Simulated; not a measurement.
# Ba4Si4N7, a composed functional: a self-consistent calculation at fixed positions

Program: an electronic-structure code (development build), plane waves with its own PAW datasets. The cell is a crystal's, with a point defect. It was generated, and needn't be a real material.

## Input

Lengths are in Å, energies in eV and positions fractional. Keys for the starting density, mixing and convergence are left out.

```yaml
crystal:
  lattice:
    - [5.709327, -0.094962, -0.008309]
    - [2.950907, -5.544162, -0.10281]
    - [0.011245, -0.131739, -7.548728]
  atoms:
    - { symbol: Ba, position: [0.334048, 0.323066, 0.932869] }
    - { symbol: Ba, position: [0.162256, 0.679931, 0.434529] }
    - { symbol: Ba, position: [0.659182, 0.665829, 0.071826] }
    - { symbol: Ba, position: [0.83167, 0.323301, 0.562608] }
    - { symbol: Si, position: [0.05099, 0.901855, 0.861631] }
    - { symbol: Si, position: [0.451723, 0.098473, 0.365243] }
    - { symbol: Si, position: [0.947518, 0.096931, 0.135654] }
    - { symbol: Si, position: [0.556418, 0.898162, 0.641848] }
    - { symbol: "N", position: [0.394043, 0.202354, 0.583938] }
    - { symbol: "N", position: [0.099265, 0.795337, 0.077561] }
    - { symbol: "N", position: [0.599, 0.791244, 0.420029] }
    - { symbol: "N", position: [0.89362, 0.210981, 0.915376] }
    - { symbol: "N", position: [0.346809, 0.814827, 0.755018] }
    - { symbol: "N", position: [0.661438, 0.19669, 0.250368] }
    - { symbol: "N", position: [0.849835, 0.803802, 0.75265] }
kpoints:
  mp_grid: { grid: [4, 4, 3], shift: [0.0, 0.0, 0.5] }
magnetization:
  spin_polarized: false
scf:
  occupations: { method: gaussian, width: 0.0177 }
  lower_state_search: "off"
hamiltonian:
  pseudopotentials: { kind: paw }
  xc: { exchange: { rpbe: 0.72, rpw86: 0.28 }, correlation: pbe }
basis:
  ecutwfc: 420
```

## Result

- Free energy: -29171.2718 eV per cell, -1944.7515 eV per atom (its zero depends on the PAW datasets)
- Energy extrapolated to zero smearing: -29171.2712 eV per cell
- Valence electrons: 91
- k-points at the start of the run: 26
- Spin: not polarised

Electrons near each atom are the smooth valence density's integral over a sphere (radii in Å: Ba 1.40, Si 1.40, N 1.02). The spheres may overlap, only waves up to 11 Å⁻¹ are summed, and the values aren't ionic charges.

| Atom | Electrons |
|---|---|
| Ba 1 | 7.43 |
| Ba 2 | 7.45 |
| Ba 3 | 7.45 |
| Ba 4 | 7.45 |
| Si 5 | 5.92 |
| Si 6 | 5.02 |
| Si 7 | 5.34 |
| Si 8 | 5.97 |
| N 9 | 5.16 |
| N 10 | 5.19 |
| N 11 | 5.14 |
| N 12 | 5.14 |
| N 13 | 5.14 |
| N 14 | 5.09 |
| N 15 | 5.13 |

Long-wave Fourier components of the smooth valence density, as its integral over the cell times exp(-iG·r), in electrons:

| h k l | d, Å | Re | Im |
|---|---|---|---|
| 0 0 1 | 7.545 | 0.06 | 4.76 |
| 0 1 0 | 5.492 | 5.80 | 4.02 |
| 1 1 0 | 5.136 | 3.28 | 2.80 |
| 1 0 0 | 4.995 | -2.43 | 3.75 |
| 0 1 1 | 4.517 | 0.32 | 1.95 |
| 0 1 -1 | 4.367 | -0.87 | -2.05 |
| 1 1 1 | 4.282 | 9.17 | -3.15 |
| 1 1 -1 | 4.210 | 3.20 | 3.04 |
| 1 0 -1 | 4.193 | 2.66 | -2.50 |
| 1 0 1 | 4.138 | 10.2 | 2.18 |
| 0 0 2 | 3.773 | 7.99 | 0.45 |
| 0 1 2 | 3.162 | -7.20 | -3.00 |
| 1 2 0 | 3.130 | 3.33 | -0.76 |
| 1 1 2 | 3.067 | -3.99 | -2.46 |

This state isn't known to be the ground state.
